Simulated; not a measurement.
# Al4P4, r2SCAN: a self-consistent calculation at fixed positions

Program: an electronic-structure code (development build), plane waves with its own PAW datasets. The cell is strained, with displaced atoms. It was generated, and needn't be a real material.

## Input

Lengths are in Å, energies in eV and positions fractional. Keys for the starting density, mixing and convergence are left out.

```yaml
crystal:
  lattice:
    - [-2.588332, 0.053469, 2.725202]
    - [2.907883, -5.51235, 2.937816]
    - [2.746062, 5.457467, 2.98987]
  atoms:
    - { symbol: Al, position: [0.993615, 0.990666, 0.005223] }
    - { symbol: Al, position: [0.973483, 0.515818, 0.491909] }
    - { symbol: Al, position: [0.492034, 0.976547, 0.465497] }
    - { symbol: Al, position: [0.559178, 0.489908, 0.973975] }
    - { symbol: P, position: [0.061293, 0.115578, 0.342715] }
    - { symbol: P, position: [0.997983, 0.62825, 0.872308] }
    - { symbol: P, position: [0.446542, 0.113445, 0.893827] }
    - { symbol: P, position: [0.500539, 0.618429, 0.382336] }
kpoints:
  mp_grid: { grid: [5, 3, 3], shift: [0.5, 0.5, 0.0] }
magnetization:
  spin_polarized: false
scf:
  occupations: { method: methfessel_paxton, width: 0.0136 }
  lower_state_search: "off"
hamiltonian:
  pseudopotentials: { kind: paw }
  xc: r2scan
basis:
  ecutwfc: 500
```

## Result

- Free energy: -5201.6377 eV per cell, -650.2047 eV per atom (its zero depends on the PAW datasets)
- Energy extrapolated to zero smearing: -5201.6377 eV per cell
- Valence electrons: 32
- k-points at the start of the run: 23
- Spin: not polarised

Electrons near each atom are the smooth valence density's integral over a sphere (radii in Å: Al 1.40, P 1.39). The spheres may overlap, only waves up to 11 Å⁻¹ are summed, and the values aren't ionic charges.

| Atom | Electrons |
|---|---|
| Al 1 | 2.58 |
| Al 2 | 2.34 |
| Al 3 | 2.17 |
| Al 4 | 2.23 |
| P 5 | 4.78 |
| P 6 | 4.83 |
| P 7 | 4.71 |
| P 8 | 4.86 |

Long-wave Fourier components of the smooth valence density, as the integral over the cell of the density times exp(-iG·r), in electrons:

| h k l | d, Å | Re | Im |
|---|---|---|---|
| 0 1 0 | 6.604 | 0.38 | 0.80 |
| 0 0 1 | 6.511 | 0.84 | -0.97 |
| 0 1 -1 | 5.483 | 1.74 | 0.21 |
| 0 1 1 | 4.090 | 0.21 | -1.63 |
| 1 0 0 | 3.753 | 0.03 | -1.38 |
| 0 2 -1 | 3.356 | 0.33 | 0.00 |
| 1 0 1 | 3.334 | 0.20 | 0.15 |
| 0 1 -2 | 3.319 | 0.01 | 0.57 |
| 0 2 0 | 3.302 | 3.40 | -8.92 |
| 1 1 0 | 3.295 | -1.06 | -1.46 |
| 0 0 2 | 3.256 | 2.23 | 9.08 |
| 1 -1 0 | 3.231 | 1.15 | -1.63 |
| 1 0 -1 | 3.175 | 0.79 | -0.01 |
| 1 -1 1 | 3.139 | 1.83 | -8.08 |

This state isn't known to be the ground state.
